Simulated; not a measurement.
# Se8In4Ag4, BLYP: a self-consistent calculation at fixed positions

Program: an electronic-structure code (development build), plane waves with its own PAW datasets. The cell is a known structure type with other elements put in, at an estimated volume. It was generated, and needn't be a real material.

## Input

Lengths are in Å, energies in eV and positions fractional. Keys for the starting density, mixing and convergence are left out.

```yaml
crystal:
  lattice:
    - [7.153773, 0.0, 0.0]
    - [0.0, 8.458428, 0.0]
    - [0.0, 0.0, 6.843687]
  atoms:
    - { symbol: Se, position: [0.078, 0.108, 0.965] }
    - { symbol: Se, position: [0.922, 0.892, 0.465] }
    - { symbol: Se, position: [0.422, 0.608, 0.465] }
    - { symbol: Se, position: [0.578, 0.392, 0.965] }
    - { symbol: Se, position: [0.096, 0.62, 0.019] }
    - { symbol: Se, position: [0.904, 0.38, 0.519] }
    - { symbol: Se, position: [0.404, 0.12, 0.519] }
    - { symbol: Se, position: [0.596, 0.88, 0.019] }
    - { symbol: In, position: [0.067, 0.129, 0.618] }
    - { symbol: In, position: [0.933, 0.871, 0.118] }
    - { symbol: In, position: [0.433, 0.629, 0.118] }
    - { symbol: In, position: [0.567, 0.371, 0.618] }
    - { symbol: Ag, position: [0.409, 0.128, 0.113] }
    - { symbol: Ag, position: [0.591, 0.872, 0.613] }
    - { symbol: Ag, position: [0.091, 0.628, 0.613] }
    - { symbol: Ag, position: [0.909, 0.372, 0.113] }
kpoints:
  mp_grid: { grid: [3, 2, 3], shift: [0.0, 0.5, 0.5] }
magnetization:
  spin_polarized: false
scf:
  occupations: { method: fermi_dirac, width: 0.0212 }
  lower_state_search: "off"
hamiltonian:
  pseudopotentials: { kind: paw }
  xc: blyp
basis:
  ecutwfc: 420
```

## Result

- Free energy: -96723.7464 eV per cell, -6045.2342 eV per atom (its zero depends on the PAW datasets)
- Energy extrapolated to zero smearing: -96723.7464 eV per cell
- Valence electrons: 256
- k-points at the start of the run: 4
- Spin: not polarised

Electrons near each atom are the smooth valence density's integral over a sphere (radii in Å: Se 1.40, In 1.40, Ag 1.40). The spheres may overlap, only waves up to 11 Å⁻¹ are summed, and the values aren't ionic charges.

| Atom | Electrons |
|---|---|
| Se 1 | 15.27 |
| Se 2 | 15.27 |
| Se 3 | 15.27 |
| Se 4 | 15.27 |
| Se 5 | 15.18 |
| Se 6 | 15.18 |
| Se 7 | 15.18 |
| Se 8 | 15.18 |
| In 9 | 11.74 |
| In 10 | 11.74 |
| In 11 | 11.74 |
| In 12 | 11.74 |
| Ag 13 | 18.07 |
| Ag 14 | 18.07 |
| Ag 15 | 18.07 |
| Ag 16 | 18.07 |

Long-wave Fourier components of the smooth valence density, as the integral over the cell of the density times exp(-iG·r), in electrons:

| h k l | d, Å | Re | Im |
|---|---|---|---|
| 1 1 0 | 5.462 | -7.18 | 0.00 |
| 1 -1 0 | 5.462 | -7.18 | 0.00 |
| 0 1 1 | 5.320 | 1.82 | -9.76 |
| 0 1 -1 | 5.320 | -1.82 | -9.76 |
| 1 1 1 | 4.269 | -0.91 | -6.78 |
| 1 1 -1 | 4.269 | 0.91 | -6.78 |
| 1 -1 1 | 4.269 | -0.91 | -6.78 |
| 1 -1 -1 | 4.269 | 0.91 | -6.78 |
| 0 2 0 | 4.229 | 10.1 | 0.00 |
| 1 2 0 | 3.641 | -95.2 | 0.00 |
| 1 -2 0 | 3.641 | 95.2 | 0.00 |
| 2 0 0 | 3.577 | 90.5 | 0.00 |
| 0 0 2 | 3.422 | 99.9 | -78.7 |
| 2 1 0 | 3.294 | 23.5 | 0.00 |

This state isn't known to be the ground state.
